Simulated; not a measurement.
# O2AuCr, PBE0: a self-consistent calculation at fixed positions

Program: an electronic-structure code (development build), plane waves with its own PAW datasets. The cell is a known structure type with other elements put in, then strained and with its atoms displaced. It was generated, and needn't be a real material.

## Input

Lengths are in Å, energies in eV and positions fractional. Keys for the starting density, mixing and convergence are left out.

```yaml
crystal:
  lattice:
    - [1.451154, 2.522364, 0.002468]
    - [-1.46221, 2.528747, -0.002873]
    - [0.014712, -1.684183, 6.020587]
  atoms:
    - { symbol: O, position: [0.067918, 0.182243, 0.384886] }
    - { symbol: O, position: [0.878954, 0.8233, 0.622628] }
    - { symbol: Au, position: [0.043025, 0.989275, 0.002242] }
    - { symbol: Cr, position: [0.395995, 0.534957, 0.470498], spin: 3.0 }
kpoints:
  mp_grid: { grid: [4, 4, 2], shift: [0, 0, 0] }
magnetization:
  spin_polarized: true
scf:
  occupations: { method: fermi_dirac }
hamiltonian:
  pseudopotentials: { kind: paw }
  xc: pbe0
basis:
  ecutwfc: 420
```

## Result

The hybrid ran on the mesh above. Its free energy and density were then corrected to a 7×7×3 mesh, by adding the change that a PBE run showed between the two meshes.

- Free energy: -17658.0675 eV per cell, -4414.5169 eV per atom (its zero depends on the PAW datasets)
- Valence electrons: 45
- k-points at the start of the run: 20
- Spin: collinear
- Total spin moment of the cell: about 2.9 μB

Electrons near each atom are the smooth valence density's integral over a sphere (radii in Å: O 0.95, Au 1.40, Cr 1.40). The spheres may overlap, only waves up to 11 Å⁻¹ are summed, and the values aren't ionic charges. The spin moments are the program's own, from other spheres that don't overlap.

| Atom | Electrons | Spin moment, μB |
|---|---|---|
| O 1 | 6.06 | 0.02 |
| O 2 | 5.89 | 0.03 |
| Au 3 | 17.76 | 0.05 |
| Cr 4 | 16.17 | 1.98 |

Long-wave Fourier components of the smooth valence density, as its integral over the cell times exp(-iG·r), in electrons:

| h k l | d, Å | Re | Im |
|---|---|---|---|
| 0 0 1 | 6.020 | -3.71 | -2.28 |
| 0 0 2 | 3.010 | 21.2 | 2.96 |
| 0 1 0 | 2.503 | 5.04 | 2.36 |
| 1 1 -1 | 2.501 | 7.61 | -2.76 |
| 1 0 0 | 2.496 | 9.25 | -6.49 |
| 0 1 -1 | 2.437 | 19.0 | -2.36 |
| 1 1 0 | 2.432 | 15.3 | 1.27 |
| 1 0 -1 | 2.424 | 14.5 | 0.92 |
| 1 1 -2 | 2.204 | 8.71 | -2.30 |
| 0 1 1 | 2.203 | 9.16 | 0.44 |
| 1 0 1 | 2.203 | 6.03 | 2.17 |
| 0 1 -2 | 2.075 | -3.82 | 4.43 |
| 1 1 1 | 2.070 | -1.84 | -6.06 |
| 1 0 -2 | 2.063 | -2.39 | -4.37 |

This state isn't known to be the ground state. A hybrid can settle in a wrong state on a partly filled d or f shell, so these values are doubtful.
